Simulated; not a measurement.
# GaScNi2, r2SCAN +U: a self-consistent calculation at fixed positions

Program: an electronic-structure code (development build), plane waves with its own PAW datasets. The cell is a known structure type with other elements put in, at an estimated volume. It was generated, and needn't be a real material.

## Input

Lengths are in Å, energies in eV and positions fractional. Keys for the starting density, mixing and convergence are left out.

```yaml
crystal:
  lattice:
    - [0.0, 2.974422, 2.974422]
    - [2.974422, 0.0, 2.974422]
    - [2.974422, 2.974422, 0.0]
  atoms:
    - { symbol: Ga, position: [0.0, 0.0, 0.0] }
    - { symbol: Sc, position: [0.5, 0.5, 0.5] }
    - { symbol: Ni, position: [0.25, 0.25, 0.25] }
    - { symbol: Ni, position: [0.75, 0.75, 0.75] }
kpoints:
  mp_grid: { grid: [5, 5, 5], shift: [0.0, 0.0, 0.0] }
magnetization:
  spin_polarized: false
scf:
  occupations: { method: fermi_dirac }
  lower_state_search: "off"
hamiltonian:
  pseudopotentials: { kind: paw }
  xc: r2scan
  hubbard:
    projectors: all-electron-ortho-atomic
    sites: [{ species: Sc, l: d, u_eff: 5.89 }]
basis:
  ecutwfc: 500
```

## Result

- Free energy: -17619.3219 eV per cell, -4404.8305 eV per atom (its zero depends on the PAW datasets)
- Energy extrapolated to zero smearing: -17619.2815 eV per cell
- Valence electrons: 60
- k-points at the start of the run: 10
- Spin: not polarised

Electrons near each atom are the smooth valence density's integral over a sphere (radii in Å: Ga 1.40, Sc 1.40, Ni 1.38). The spheres may overlap, only waves up to 11 Å⁻¹ are summed, and the values aren't ionic charges.

| Atom | Electrons |
|---|---|
| Ga 1 | 12.58 |
| Sc 2 | 9.78 |
| Ni 3 | 17.99 |
| Ni 4 | 17.99 |

Eigenvalues of the Hubbard occupation matrices (for one spin):

- Sc 2 3d: 0.12 0.12 0.19 0.19 0.19

Long-wave Fourier components of the smooth valence density, as its integral over the cell times exp(-iG·r), in electrons:

| h k l | d, Å | Re | Im |
|---|---|---|---|
| 0 0 1 | 3.435 | 2.85 | 0.00 |
| 0 1 0 | 3.435 | 2.85 | 0.00 |
| 1 0 0 | 3.435 | 2.85 | 0.00 |
| 1 1 1 | 3.435 | 2.85 | 0.00 |
| 0 1 1 | 2.974 | -12.0 | 0.00 |
| 1 0 1 | 2.974 | -12.0 | 0.00 |
| 1 1 0 | 2.974 | -12.0 | 0.00 |
| 0 1 -1 | 2.103 | 33.3 | 0.00 |
| 1 0 -1 | 2.103 | 33.3 | 0.00 |
| 1 1 2 | 2.103 | 33.3 | 0.00 |
| 1 2 1 | 2.103 | 33.3 | 0.00 |
| 1 -1 0 | 2.103 | 33.3 | 0.00 |
| 2 1 1 | 2.103 | 33.3 | 0.00 |
| 0 1 2 | 1.794 | 2.90 | 0.00 |

This state isn't known to be the ground state.
